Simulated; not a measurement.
# FeCo, PBE: a self-consistent calculation at fixed positions

Program: an electronic-structure code (development build), plane waves with its own PAW datasets. The cell is a known structure type with other elements put in, at an estimated volume, with no exact symmetry. It was generated, and needn't be a real material.

## Input

Lengths are in Å, energies in eV and positions fractional. Keys for the starting density, mixing and convergence are left out.

```yaml
crystal:
  lattice:
    - [2.88030438, -0.02914364, -0.01448059]
    - [0.02028117, 2.83630215, 0.02751462]
    - [-0.03770144, 0.02536119, 2.86112433]
  atoms:
    - { symbol: Fe, position: [0.959181924, 0.979568048, 0.970147305], spin: 3.3, spin_axis: [-0.95671, 0.09108, -0.27643] }
    - { symbol: Co, position: [0.514590723, 0.483922497, 0.450597465], spin: 2.47, spin_axis: [-0.31839, -0.42556, -0.84707] }
kpoints:
  mp_grid: { grid: [6, 6, 6], shift: [0.0, 0.0, 0.5] }
magnetization:
  noncollinear: true
  spin_orbit: false
scf:
  occupations: { method: gaussian, width: 0.2013 }
hamiltonian:
  pseudopotentials: { kind: paw }
  xc: pbe
basis:
  ecutwfc: 420
```

## Result

The moments were held by a constraint that the input above leaves out: spin_locking {"lock_directions": true}.

- Free energy: -9606.3363 eV per cell, -4803.1681 eV per atom (its zero depends on the PAW datasets)
- Energy extrapolated to zero smearing: -9606.3143 eV per cell
- Valence electrons: 33
- k-points at the start of the run: 108
- Spin: spinor wavefunctions
- Total spin moment of the cell: about (-3.1, -0.4, -2.1) μB

Electrons near each atom are the smooth valence density's integral over a sphere (radii in Å: Fe 1.40, Co 1.39). The spheres may overlap, only waves up to 11 Å⁻¹ are summed, and the values aren't ionic charges. The spin moments are the program's own, under a smooth weight round each atom that overlaps its neighbours', so an atom can show some of a neighbour's spin and they needn't add up to the total.

| Atom | Electrons | Spin moment (x, y, z), μB |
|---|---|---|
| Fe 1 | 15.85 | -2.51, 0.24, -0.73 |
| Co 2 | 16.85 | -0.56, -0.67, -1.36 |

Long-wave Fourier components of the smooth valence density, as its integral over the cell times exp(-iG·r), in electrons:

| h k l | d, Å | Re | Im |
|---|---|---|---|
| 1 0 0 | 2.880 | -1.49 | 3.98 |
| 0 0 1 | 2.861 | -0.79 | -1.69 |
| 0 1 0 | 2.836 | -1.21 | 0.18 |
| 1 0 -1 | 2.048 | 17.5 | -3.21 |
| 0 1 1 | 2.033 | 16.9 | 6.49 |
| 1 -1 0 | 2.023 | 17.8 | -0.76 |
| 1 1 0 | 2.018 | 17.4 | 3.25 |
| 1 0 1 | 2.011 | 16.9 | 5.68 |
| 0 1 -1 | 1.996 | 17.6 | -2.47 |
| 1 -1 -1 | 1.673 | -0.16 | 3.46 |
| 1 1 1 | 1.649 | -1.82 | 1.18 |
| 1 1 -1 | 1.649 | -0.92 | 3.66 |
| 1 -1 1 | 1.632 | -1.42 | 1.15 |
| 2 0 0 | 1.440 | 11.4 | 1.51 |
